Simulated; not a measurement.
# Cs2Co2Cl6, r2SCAN: a self-consistent calculation at fixed positions

Program: an electronic-structure code (development build), plane waves with its own PAW datasets. The cell matches entry 1539115 of the Crystallography Open Database, at 0.974 times its volume per atom.

## Input

Lengths are in Å, energies in eV and positions fractional. Keys for the starting density, mixing and convergence are left out.

```yaml
crystal:
  lattice:
    - [7.138453, 0.0, 0.0]
    - [-3.569226, 6.182083, 0.0]
    - [0.0, 0.0, 5.978364]
  atoms:
    - { symbol: Cs, position: [0.3333, 0.6667, 0.75] }
    - { symbol: Cs, position: [0.6666, 0.3333, 0.25] }
    - { symbol: Co, position: [0.0, 0.0, 0.0] }
    - { symbol: Co, position: [0.0, 0.0, 0.5] }
    - { symbol: Cl, position: [0.1545, 0.8455, 0.25] }
    - { symbol: Cl, position: [0.309, 0.1545, 0.75] }
    - { symbol: Cl, position: [0.1545, 0.309, 0.25] }
    - { symbol: Cl, position: [0.8455, 0.1545, 0.75] }
    - { symbol: Cl, position: [0.691, 0.8455, 0.25] }
    - { symbol: Cl, position: [0.8455, 0.691, 0.75] }
kpoints:
  mp_grid: { grid: [3, 3, 3], shift: [0.0, 0.0, 0.5] }
magnetization:
  spin_polarized: false
scf:
  occupations: { method: fermi_dirac }
  lower_state_search: "off"
hamiltonian:
  pseudopotentials: { kind: paw }
  xc: r2scan
basis:
  ecutwfc: 500
```

## Result

- Free energy: -28149.2449 eV per cell, -2814.9245 eV per atom (its zero depends on the PAW datasets)
- Energy extrapolated to zero smearing: -28149.0749 eV per cell
- Valence electrons: 94
- k-points at the start of the run: 8
- Spin: not polarised

Electrons near each atom are the smooth valence density's integral over a sphere (radii in Å: Cs 1.40, Co 1.39, Cl 1.28). The spheres may overlap, only waves up to 11 Å⁻¹ are summed, and the values aren't ionic charges.

| Atom | Electrons |
|---|---|
| Cs 1 | 6.70 |
| Cs 2 | 6.70 |
| Co 3 | 16.36 |
| Co 4 | 16.36 |
| Cl 5 | 6.24 |
| Cl 6 | 6.24 |
| Cl 7 | 6.24 |
| Cl 8 | 6.24 |
| Cl 9 | 6.24 |
| Cl 10 | 6.24 |

Long-wave Fourier components of the smooth valence density, as its integral over the cell times exp(-iG·r), in electrons:

| h k l | d, Å | Re | Im |
|---|---|---|---|
| 0 1 0 | 6.182 | 33.7 | 0.00 |
| 1 0 0 | 6.182 | 33.7 | 0.00 |
| 1 -1 0 | 6.182 | 33.7 | 0.00 |
| 0 1 1 | 4.298 | -1.50 | 0.00 |
| 0 1 -1 | 4.298 | 1.50 | 0.00 |
| 1 -1 1 | 4.298 | -1.50 | 0.00 |
| 1 -1 -1 | 4.298 | 1.50 | 0.00 |
| 1 0 1 | 4.298 | 1.50 | 0.00 |
| 1 0 -1 | 4.298 | -1.50 | 0.00 |
| 1 -2 0 | 3.569 | 26.7 | 0.00 |
| 1 1 0 | 3.569 | 26.7 | 0.00 |
| 2 -1 0 | 3.569 | 26.7 | 0.01 |
| 0 2 0 | 3.091 | 11.5 | 0.00 |
| 2 0 0 | 3.091 | 11.5 | 0.00 |

This state isn't known to be the ground state.
